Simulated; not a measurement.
# Te6Li2, PBE: a self-consistent calculation at fixed positions

Program: an electronic-structure code (development build), plane waves with its own PAW datasets. The cell is a known structure type with other elements put in, then strained and with its atoms displaced. It was generated, and needn't be a real material.

## Input

Lengths are in Å, energies in eV and positions fractional. Keys for the starting density, mixing and convergence are left out.

```yaml
crystal:
  lattice:
    - [6.8588, -0.001108, -0.00142]
    - [-3.430359, 5.855908, -0.000752]
    - [-3.43104, 1.950769, 6.322723]
  atoms:
    - { symbol: Te, position: [0.00794, 0.522553, 0.204972] }
    - { symbol: Te, position: [0.361711, 0.236779, 0.217457] }
    - { symbol: Te, position: [0.67406, 0.911104, 0.193673] }
    - { symbol: Te, position: [0.96098, 0.387726, 0.797476] }
    - { symbol: Te, position: [0.532056, 0.670348, 0.762791] }
    - { symbol: Te, position: [0.268936, 0.101235, 0.742394] }
    - { symbol: Li, position: [0.17403, 0.909286, 0.470062] }
    - { symbol: Li, position: [0.871732, 0.146303, 0.563779] }
kpoints:
  mp_grid: { grid: [3, 3, 3], shift: [0.0, 0.0, 0.5] }
magnetization:
  spin_polarized: false
scf:
  occupations: { method: fermi_dirac }
  lower_state_search: "off"
hamiltonian:
  pseudopotentials: { kind: paw }
  xc: pbe
basis:
  ecutwfc: 420
```

## Result

- Free energy: -42287.7417 eV per cell, -5285.9677 eV per atom (its zero depends on the PAW datasets)
- Energy extrapolated to zero smearing: -42287.6204 eV per cell
- Valence electrons: 102
- k-points at the start of the run: 14
- Spin: not polarised

Electrons near each atom are the smooth valence density's integral over a sphere (radii in Å: Te 1.40, Li 1.40). The spheres may overlap, only waves up to 11 Å⁻¹ are summed, and the values aren't ionic charges.

| Atom | Electrons |
|---|---|
| Te 1 | 13.84 |
| Te 2 | 13.92 |
| Te 3 | 13.83 |
| Te 4 | 13.88 |
| Te 5 | 13.85 |
| Te 6 | 13.95 |
| Li 7 | 2.89 |
| Li 8 | 2.80 |

Long-wave Fourier components of the smooth valence density, as the integral over the cell of the density times exp(-iG·r), in electrons:

| h k l | d, Å | Re | Im |
|---|---|---|---|
| 0 0 1 | 6.322 | 11.2 | 1.53 |
| 1 -1 -1 | 5.651 | -0.45 | -0.53 |
| 1 0 0 | 5.648 | -0.34 | -6.85 |
| 0 1 0 | 5.596 | -3.03 | -9.88 |
| 1 0 -1 | 5.022 | -6.61 | 4.41 |
| 1 -1 0 | 5.021 | -0.01 | 6.83 |
| 0 1 1 | 4.981 | -5.73 | -4.37 |
| 1 -1 -2 | 3.701 | -3.88 | -1.04 |
| 1 0 1 | 3.699 | 5.58 | 3.21 |
| 0 1 -1 | 3.686 | -6.55 | 3.08 |
| 2 -1 -1 | 3.429 | -10.8 | -3.11 |
| 1 -2 -1 | 3.393 | -28.3 | 8.76 |
| 1 1 0 | 3.392 | -33.7 | -13.9 |
| 1 0 -2 | 3.195 | 3.97 | 2.38 |

This state isn't known to be the ground state.
